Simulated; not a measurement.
# LuSi2Ru2, a composed functional: a self-consistent calculation at fixed positions

Program: an electronic-structure code (development build), plane waves with its own PAW datasets. The cell matches entry 1538190 of the Crystallography Open Database, at 1.040 times its volume per atom.

## Input

Lengths are in Å, energies in eV and positions fractional. Keys for the starting density, mixing and convergence are left out.

```yaml
crystal:
  lattice:
    - [-2.09501659, 2.09501659, 4.77030775]
    - [2.09501659, -2.09501659, 4.77030775]
    - [2.09501659, 2.09501659, -4.77030775]
  atoms:
    - { symbol: Lu, position: [0.0, 0.0, 0.0] }
    - { symbol: Si, position: [0.378, 0.378, 0.0] }
    - { symbol: Si, position: [0.622, 0.622, 0.0] }
    - { symbol: Ru, position: [0.75, 0.25, 0.5] }
    - { symbol: Ru, position: [0.25, 0.75, 0.5] }
kpoints:
  mp_grid: { grid: [5, 5, 6], shift: [0.0, 0.0, 0.0] }
magnetization:
  spin_polarized: false
scf:
  occupations: { method: fermi_dirac }
  lower_state_search: "off"
hamiltonian:
  pseudopotentials: { kind: paw }
  xc: { exchange: r2scan, correlation: pbesol }
basis:
  ecutwfc: 500
```

## Result

- Free energy: -27838.9298 eV per cell, -5567.7860 eV per atom (its zero depends on the PAW datasets)
- Energy extrapolated to zero smearing: -27838.8898 eV per cell
- Valence electrons: 65
- k-points at the start of the run: 48
- Spin: not polarised

Electrons near each atom are the smooth valence density's integral over a sphere (radii in Å: Lu 1.40, Si 1.40, Ru 1.40). The spheres may overlap, only waves up to 11 Å⁻¹ are summed, and the values aren't ionic charges.

| Atom | Electrons |
|---|---|
| Lu 1 | 22.76 |
| Si 2 | 3.95 |
| Si 3 | 3.95 |
| Ru 4 | 15.39 |
| Ru 5 | 15.39 |

Long-wave Fourier components of the smooth valence density, as its integral over the cell times exp(-iG·r), in electrons:

| h k l | d, Å | Re | Im |
|---|---|---|---|
| 1 1 -1 | 4.770 | -4.93 | 0.00 |
| 0 1 0 | 3.836 | 16.7 | 0.00 |
| 0 1 -1 | 3.836 | 16.7 | 0.00 |
| 1 0 0 | 3.836 | 16.7 | 0.00 |
| 1 0 -1 | 3.836 | 16.7 | 0.00 |
| 0 0 1 | 2.963 | -0.03 | 0.00 |
| 1 -1 0 | 2.963 | -0.03 | 0.00 |
| 1 2 -2 | 2.533 | 16.1 | 0.00 |
| 1 2 -1 | 2.533 | 16.1 | 0.00 |
| 2 1 -2 | 2.533 | 16.1 | 0.00 |
| 2 1 -1 | 2.533 | 16.1 | 0.00 |
| 0 2 -1 | 2.517 | 31.4 | 0.00 |
| 1 1 0 | 2.517 | 31.4 | 0.00 |
| 1 1 -2 | 2.517 | 31.4 | 0.00 |

This state isn't known to be the ground state.
